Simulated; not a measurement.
# FeO3Ba, PBE: a self-consistent calculation at fixed positions

Program: an electronic-structure code (development build), plane waves with its own PAW datasets. The cell is strained, with displaced atoms. It was generated, and needn't be a real material.

## Input

Lengths are in Å, energies in eV and positions fractional. Keys for the starting density, mixing and convergence are left out.

```yaml
crystal:
  lattice:
    - [4.036266, 0.034677, 0.026141]
    - [0.034677, 4.166466, 0.130473]
    - [0.026141, 0.130473, 4.094809]
  atoms:
    - { symbol: Fe, position: [0.472427, 0.499511, 0.492308] }
    - { symbol: O, position: [0.491067, 0.534295, 0.008261] }
    - { symbol: O, position: [0.004647, 0.513629, 0.516902] }
    - { symbol: O, position: [0.504815, 0.989388, 0.503124] }
    - { symbol: Ba, position: [0.006504, 0.003418, 0.989366] }
kpoints:
  mp_grid: { grid: [5, 4, 5], shift: [0.0, 0.0, 0.5] }
magnetization:
  spin_polarized: true
scf:
  occupations: { method: fermi_dirac }
hamiltonian:
  pseudopotentials: { kind: paw }
  xc: pbe
basis:
  ecutwfc: 420
```

## Result

- Free energy: -12134.0620 eV per cell, -2426.8124 eV per atom (its zero depends on the PAW datasets)
- Energy extrapolated to zero smearing: -12134.0377 eV per cell
- Valence electrons: 44
- k-points at the start of the run: 51
- Spin: collinear
- Total spin moment of the cell: about 3.8 μB

Electrons near each atom are the smooth valence density's integral over a sphere (radii in Å: Fe 1.40, O 0.95, Ba 1.40). The spheres may overlap, only waves up to 11 Å⁻¹ are summed, and the values aren't ionic charges. The spin moments are the program's own, from other spheres that don't overlap.

| Atom | Electrons | Spin moment, μB |
|---|---|---|
| Fe 1 | 15.75 | 2.92 |
| O 2 | 5.57 | 0.16 |
| O 3 | 5.59 | 0.19 |
| O 4 | 5.55 | 0.13 |
| Ba 5 | 7.39 | 0.01 |

Long-wave Fourier components of the smooth valence density, as the integral over the cell of the density times exp(-iG·r), in electrons:

| h k l | d, Å | Re | Im |
|---|---|---|---|
| 0 1 0 | 4.160 | -12.5 | 1.76 |
| 0 0 1 | 4.088 | -12.6 | 0.11 |
| 1 0 0 | 4.036 | -12.4 | -2.73 |
| 0 1 1 | 3.012 | 10.2 | 0.87 |
| 1 1 0 | 2.920 | 9.65 | 1.40 |
| 1 0 1 | 2.890 | 9.52 | 2.89 |
| 1 -1 0 | 2.873 | 9.40 | 3.16 |
| 1 0 -1 | 2.855 | 9.57 | 0.18 |
| 0 1 -1 | 2.828 | 9.57 | -0.35 |
| 1 1 1 | 2.438 | 3.74 | -3.79 |
| 1 -1 -1 | 2.390 | 3.27 | 0.14 |
| 1 1 -1 | 2.319 | 3.16 | -1.67 |
| 1 -1 1 | 2.313 | 3.20 | -1.81 |
| 0 2 0 | 2.080 | 18.9 | -1.41 |

This state isn't known to be the ground state.
